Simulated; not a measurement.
# Tl2HgSnAl4, PBE: a self-consistent calculation at fixed positions

Program: an electronic-structure code (development build), plane waves with its own PAW datasets. The cell is a known structure type with other elements put in, at an estimated volume. It was generated, and needn't be a real material.

## Input

Lengths are in Å, energies in eV and positions fractional. Keys for the starting density, mixing and convergence are left out.

```yaml
crystal:
  lattice:
    - [-3.722249, 3.722249, 3.172578]
    - [3.722249, -3.722249, 3.172578]
    - [3.722249, 3.722249, -3.172578]
  atoms:
    - { symbol: Tl, position: [0.5, 0.0, 0.5] }
    - { symbol: Tl, position: [0.0, 0.5, 0.5] }
    - { symbol: Hg, position: [0.5, 0.5, 0.0] }
    - { symbol: Sn, position: [0.0, 0.0, 0.0] }
    - { symbol: Al, position: [0.42321, 0.42321, 0.36514] }
    - { symbol: Al, position: [0.57679, 0.94193, 0.0] }
    - { symbol: Al, position: [0.05807, 0.05807, 0.63486] }
    - { symbol: Al, position: [0.94193, 0.57679, 0.0] }
kpoints:
  mp_grid: { grid: [4, 4, 4], shift: [0.5, 0.5, 0.5] }
magnetization:
  spin_polarized: false
scf:
  occupations: { method: gaussian, width: 0.0221 }
  lower_state_search: "off"
hamiltonian:
  pseudopotentials: { kind: paw }
  xc: pbe
basis:
  ecutwfc: 420
```

## Result

- Free energy: -44871.2708 eV per cell, -5608.9088 eV per atom (its zero depends on the PAW datasets)
- Energy extrapolated to zero smearing: -44871.2701 eV per cell
- Valence electrons: 72
- k-points at the start of the run: 11
- Spin: not polarised

Electrons near each atom are the smooth valence density's integral over a sphere (radii in Å: Tl 1.40, Hg 1.40, Sn 1.40, Al 1.40). The spheres may overlap, only waves up to 11 Å⁻¹ are summed, and the values aren't ionic charges.

| Atom | Electrons |
|---|---|
| Tl 1 | 11.33 |
| Tl 2 | 11.33 |
| Hg 3 | 18.87 |
| Sn 4 | 12.70 |
| Al 5 | 2.06 |
| Al 6 | 2.06 |
| Al 7 | 2.06 |
| Al 8 | 2.06 |

Long-wave Fourier components of the smooth valence density, as its integral over the cell times exp(-iG·r), in electrons:

| h k l | d, Å | Re | Im |
|---|---|---|---|
| 0 0 1 | 5.264 | 8.91 | 0.00 |
| 1 -1 0 | 5.264 | 8.91 | 0.00 |
| 0 1 0 | 4.829 | -5.19 | 0.00 |
| 0 1 -1 | 4.829 | -5.19 | 0.00 |
| 1 0 0 | 4.829 | -5.19 | 0.00 |
| 1 0 -1 | 4.829 | -5.19 | 0.00 |
| 1 -1 1 | 3.722 | 38.4 | 0.00 |
| 1 -1 -1 | 3.722 | 38.4 | 0.00 |
| 1 1 -1 | 3.173 | 34.0 | 0.00 |
| 0 1 1 | 2.948 | -4.27 | 1.21 |
| 0 1 -2 | 2.948 | -4.27 | 1.21 |
| 1 0 1 | 2.948 | -4.27 | 1.21 |
| 1 0 -2 | 2.948 | -4.27 | 1.21 |
| 1 -2 0 | 2.948 | -4.27 | 1.21 |

This state isn't known to be the ground state.
